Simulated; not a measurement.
# ErSrHf2O6, PBE: a self-consistent calculation at fixed positions

Program: an electronic-structure code (development build), plane waves with its own PAW datasets. The cell is a crystal's, with a point defect. It was generated, and needn't be a real material.

## Input

Lengths are in Å, energies in eV and positions fractional. Keys for the starting density, mixing and convergence are left out.

```yaml
crystal:
  lattice:
    - [4.075429, 0.102278, -4.121962]
    - [0.059158, 4.063268, -0.043119]
    - [4.13778, 0.016039, 4.184314]
  atoms:
    - { symbol: Er, position: [0.995362, 0.988012, 0.000329] }
    - { symbol: Sr, position: [0.508557, 0.981624, 0.497209] }
    - { symbol: Hf, position: [0.012081, 0.510662, 0.504155] }
    - { symbol: Hf, position: [0.499401, 0.512561, 0.009421] }
    - { symbol: O, position: [0.260434, 0.490503, 0.246406] }
    - { symbol: O, position: [0.73632, 0.481123, 0.749962] }
    - { symbol: O, position: [0.247137, 0.516417, 0.749584] }
    - { symbol: O, position: [0.76121, 0.493323, 0.245448] }
    - { symbol: O, position: [0.008334, 0.986901, 0.50755] }
    - { symbol: O, position: [0.499148, 0.993274, 0.002978] }
kpoints:
  mp_grid: { grid: [3, 5, 3], shift: [0.0, 0.0, 0.0] }
magnetization:
  spin_polarized: false
scf:
  occupations: { method: fermi_dirac }
  lower_state_search: "off"
hamiltonian:
  pseudopotentials: { kind: paw }
  xc: pbe
basis:
  ecutwfc: 420
```

## Result

- Free energy: -50494.5246 eV per cell, -5049.4525 eV per atom (its zero depends on the PAW datasets)
- Energy extrapolated to zero smearing: -50494.2403 eV per cell
- Valence electrons: 120
- k-points at the start of the run: 23
- Spin: not polarised

Electrons near each atom are the smooth valence density's integral over a sphere (radii in Å: Er 1.40, Sr 1.40, Hf 1.40, O 0.95). The spheres may overlap, only waves up to 11 Å⁻¹ are summed, and the values aren't ionic charges.

| Atom | Electrons |
|---|---|
| Er 1 | 19.90 |
| Sr 2 | 7.98 |
| Hf 3 | 24.66 |
| Hf 4 | 24.76 |
| O 5 | 5.77 |
| O 6 | 5.72 |
| O 7 | 5.77 |
| O 8 | 5.75 |
| O 9 | 5.79 |
| O 10 | 5.78 |

Long-wave Fourier components of the smooth valence density, as its integral over the cell times exp(-iG·r), in electrons:

| h k l | d, Å | Re | Im |
|---|---|---|---|
| 0 0 1 | 5.884 | 11.7 | -0.74 |
| 1 0 0 | 5.793 | 11.0 | -1.16 |
| 1 0 -1 | 4.152 | -28.0 | 0.15 |
| 1 0 1 | 4.105 | -27.8 | 3.71 |
| 0 1 0 | 4.061 | -27.8 | 5.03 |
| 1 1 0 | 3.382 | 11.8 | 2.55 |
| 0 1 1 | 3.352 | 9.84 | 1.25 |
| 0 1 -1 | 3.333 | 10.6 | -0.07 |
| 1 -1 0 | 3.271 | 9.58 | 1.30 |
| 0 0 2 | 2.942 | 44.1 | -3.92 |
| 1 1 -1 | 2.935 | 44.1 | -2.63 |
| 1 1 1 | 2.930 | 43.6 | -2.04 |
| 2 0 0 | 2.897 | 43.7 | -2.22 |
| 1 -1 -1 | 2.873 | 43.3 | 2.42 |

This state isn't known to be the ground state.
